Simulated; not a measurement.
# S4CdPb2, a composed functional: a self-consistent calculation at fixed positions

Program: an electronic-structure code (development build), plane waves with its own PAW datasets. The cell is a known structure type with other elements put in, at an estimated volume. It was generated, and needn't be a real material.

## Input

Lengths are in Å, energies in eV and positions fractional. Keys for the starting density, mixing and convergence are left out.

```yaml
crystal:
  lattice:
    - [0.0, 6.079664, 0.0]
    - [6.079664, 0.0, 0.0]
    - [3.039832, 3.039832, -5.638222]
  atoms:
    - { symbol: S, position: [0.37, 0.38, 0.74] }
    - { symbol: S, position: [0.62, 0.11, 0.26] }
    - { symbol: S, position: [0.89, 0.88, 0.74] }
    - { symbol: S, position: [0.12, 0.63, 0.26] }
    - { symbol: Cd, position: [0.5, 0.5, 0.0] }
    - { symbol: Pb, position: [0.75, 0.25, 0.5] }
    - { symbol: Pb, position: [0.0, 0.0, 0.0] }
kpoints:
  mp_grid: { grid: [4, 4, 3], shift: [0.5, 0.5, 0.0] }
magnetization:
  spin_polarized: false
scf:
  occupations: { method: cold, width: 0.1868 }
  lower_state_search: "off"
hamiltonian:
  pseudopotentials: { kind: paw }
  xc:
    exchange: { pbe: { weight: 1.0, kappa: 0.945, mu: 0.2512 } }
    correlation: pbe
basis:
  ecutwfc: 420
```

## Result

- Free energy: -35851.6399 eV per cell, -5121.6628 eV per atom (its zero depends on the PAW datasets)
- Energy extrapolated to zero smearing: -35851.6337 eV per cell
- Valence electrons: 72
- k-points at the start of the run: 24
- Spin: not polarised

Electrons near each atom are the smooth valence density's integral over a sphere (radii in Å: S 1.32, Cd 1.40, Pb 1.40). The spheres may overlap, only waves up to 11 Å⁻¹ are summed, and the values aren't ionic charges.

| Atom | Electrons |
|---|---|
| S 1 | 5.29 |
| S 2 | 5.29 |
| S 3 | 5.29 |
| S 4 | 5.29 |
| Cd 5 | 18.63 |
| Pb 6 | 12.06 |
| Pb 7 | 12.07 |

Long-wave Fourier components of the smooth valence density, as its integral over the cell times exp(-iG·r), in electrons:

| h k l | d, Å | Re | Im |
|---|---|---|---|
| 0 0 1 | 5.638 | 16.2 | 0.00 |
| 0 1 0 | 5.351 | -5.83 | -10.5 |
| 0 1 1 | 5.351 | -5.83 | 10.5 |
| 1 0 0 | 5.351 | -5.83 | 10.5 |
| 1 0 1 | 5.351 | -5.83 | -10.5 |
| 1 1 1 | 4.299 | 16.0 | 0.00 |
| 1 -1 0 | 4.299 | 16.0 | 0.00 |
| 1 1 0 | 3.419 | 31.4 | 12.9 |
| 1 1 2 | 3.419 | 31.4 | -12.9 |
| 1 -1 1 | 3.419 | 31.4 | 12.9 |
| 1 -1 -1 | 3.419 | 31.4 | -12.9 |
| 0 1 2 | 3.197 | -6.37 | -8.01 |
| 0 1 -1 | 3.197 | -6.37 | 8.01 |
| 1 0 2 | 3.197 | -6.37 | 8.01 |

This state isn't known to be the ground state.
